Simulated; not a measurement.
# Zn2P2Yb, r2SCAN: a self-consistent calculation at fixed positions

Program: an electronic-structure code (development build), plane waves with its own PAW datasets. The cell is a slab in vacuum. It was generated, and needn't be a real material.

## Input

Lengths are in Å, energies in eV and positions fractional. Keys for the starting density, mixing and convergence are left out.

```yaml
crystal:
  lattice:
    - [6.970502, 0.0, 0.0]
    - [-0.158087, -3.928577, 0.0]
    - [0.0, 0.0, 19.4758098]
  atoms:
    - { symbol: Zn, position: [0.626412, 0.442844, 0.43643885] }
    - { symbol: Zn, position: [0.356357, 0.967294, 0.50333128] }
    - { symbol: P, position: [0.256578, 0.439779, 0.43745131] }
    - { symbol: P, position: [0.730655, 0.965026, 0.50263491] }
    - { symbol: Yb, position: [0.996555, 0.46251, 0.56356115] }
kpoints:
  mp_grid: { grid: [3, 5, 1], shift: [0.0, 0.0, 0.0] }
magnetization:
  spin_polarized: false
scf:
  occupations: { method: fermi_dirac }
  lower_state_search: standard
hamiltonian:
  pseudopotentials: { kind: paw }
  xc: r2scan
efield:
  axis: 3
  dipole_correction: true
basis:
  ecutwfc: 500
```

## Result

- Free energy: -21974.8809 eV per cell, -4394.9762 eV per atom (its zero depends on the PAW datasets)
- Energy extrapolated to zero smearing: -21974.8078 eV per cell
- Valence electrons: 58
- k-points at the start of the run: 8
- Spin: not polarised

Electrons near each atom are the smooth valence density's integral over a sphere (radii in Å: Zn 1.40, P 1.39, Yb 1.40). The spheres may overlap, only waves up to 11 Å⁻¹ are summed, and the values aren't ionic charges.

| Atom | Electrons |
|---|---|
| Zn 1 | 11.09 |
| Zn 2 | 11.19 |
| P 3 | 4.29 |
| P 4 | 4.44 |
| Yb 5 | 21.94 |

Long-wave Fourier components of the smooth valence density, as its integral over the cell times exp(-iG·r), in electrons:

| h k l | d, Å | Re | Im |
|---|---|---|---|
| 0 0 1 | 19.476 | -54.1 | 2.97 |
| 0 0 2 | 9.738 | 43.4 | -5.45 |
| 1 0 0 | 6.965 | 6.55 | -0.40 |
| 1 0 1 | 6.558 | -4.12 | 11.8 |
| 1 0 -1 | 6.558 | -6.71 | -10.4 |
| 0 0 3 | 6.492 | -28.6 | 7.10 |
| 1 0 2 | 5.665 | -0.15 | -21.5 |
| 1 0 -2 | 5.665 | 4.82 | 18.4 |
| 0 0 4 | 4.869 | 13.1 | -7.71 |
| 1 0 3 | 4.749 | 5.41 | 27.9 |
| 1 0 -3 | 4.749 | -1.47 | -21.9 |
| 1 0 4 | 3.990 | -10.5 | -30.0 |
| 1 0 -4 | 3.990 | -2.55 | 20.3 |
| 0 1 0 | 3.929 | -17.4 | -6.15 |

This state isn't known to be the ground state.
